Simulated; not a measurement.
# O9ScTa2Bi2, PBE: a self-consistent calculation at fixed positions

Program: an electronic-structure code (development build), plane waves with its own PAW datasets. The cell is a known structure type with other elements put in, then strained and with its atoms displaced. It was generated, and needn't be a real material.

## Input

Lengths are in Å, energies in eV and positions fractional. Keys for the starting density, mixing and convergence are left out.

```yaml
crystal:
  lattice:
    - [0.02245, 3.949077, 0.023195]
    - [3.8661, 0.02245, 0.028769]
    - [1.85054, 1.91019, -12.485792]
  atoms:
    - { symbol: O, position: [0.356764, 0.282509, 0.330345] }
    - { symbol: O, position: [0.598195, 0.624138, 0.677735] }
    - { symbol: Sc, position: [0.039614, 0.03264, 0.99677] }
    - { symbol: Ta, position: [0.439465, 0.407592, 0.166966] }
    - { symbol: Ta, position: [0.588655, 0.57994, 0.831215] }
    - { symbol: O, position: [0.524893, 0.479447, 0.007878] }
    - { symbol: O, position: [0.776857, 0.327978, 0.500628] }
    - { symbol: O, position: [0.268604, 0.726058, 0.495985] }
    - { symbol: O, position: [0.949551, 0.369837, 0.169901] }
    - { symbol: O, position: [0.394935, 0.917701, 0.146115] }
    - { symbol: O, position: [0.123161, 0.553485, 0.842233] }
    - { symbol: O, position: [0.613443, 0.085934, 0.823819] }
    - { symbol: Bi, position: [0.252682, 0.213552, 0.592984] }
    - { symbol: Bi, position: [0.80095, 0.760003, 0.404717] }
kpoints:
  mp_grid: { grid: [5, 5, 2], shift: [0.5, 0.0, 0.0] }
magnetization:
  spin_polarized: false
scf:
  occupations: { method: fermi_dirac }
  lower_state_search: "off"
hamiltonian:
  pseudopotentials: { kind: paw }
  xc: pbe
basis:
  ecutwfc: 420
```

## Result

- Free energy: -51905.8524 eV per cell, -3707.5609 eV per atom (its zero depends on the PAW datasets)
- Energy extrapolated to zero smearing: -51905.7729 eV per cell
- Valence electrons: 121
- k-points at the start of the run: 26
- Spin: not polarised

Electrons near each atom are the smooth valence density's integral over a sphere (radii in Å: O 0.95, Sc 1.40, Ta 1.40, Bi 1.40). The spheres may overlap, only waves up to 11 Å⁻¹ are summed, and the values aren't ionic charges.

| Atom | Electrons |
|---|---|
| O 1 | 5.58 |
| O 2 | 5.65 |
| Sc 3 | 9.21 |
| Ta 4 | 11.92 |
| Ta 5 | 12.15 |
| O 6 | 5.72 |
| O 7 | 5.79 |
| O 8 | 5.70 |
| O 9 | 5.77 |
| O 10 | 5.81 |
| O 11 | 5.82 |
| O 12 | 5.81 |
| Bi 13 | 12.64 |
| Bi 14 | 12.87 |

Long-wave Fourier components of the smooth valence density, as its integral over the cell times exp(-iG·r), in electrons:

| h k l | d, Å | Re | Im |
|---|---|---|---|
| 0 0 1 | 12.510 | -0.14 | 0.16 |
| 0 0 2 | 6.255 | 7.83 | -0.10 |
| 0 0 3 | 4.170 | -20.4 | -3.38 |
| 1 0 0 | 3.908 | -16.0 | -3.17 |
| 1 0 1 | 3.893 | -7.28 | -4.27 |
| 0 1 0 | 3.829 | -16.1 | -5.55 |
| 0 1 1 | 3.812 | -5.86 | -4.86 |
| 1 0 -1 | 3.585 | -0.70 | 2.36 |
| 1 0 2 | 3.553 | -3.73 | 2.32 |
| 0 1 -1 | 3.527 | 3.12 | -0.70 |
| 0 1 2 | 3.487 | -7.43 | 0.03 |
| 0 0 4 | 3.127 | -11.5 | -1.56 |
| 1 0 -2 | 3.118 | 27.5 | -6.39 |
| 1 0 3 | 3.082 | 22.5 | 0.93 |

This state isn't known to be the ground state.
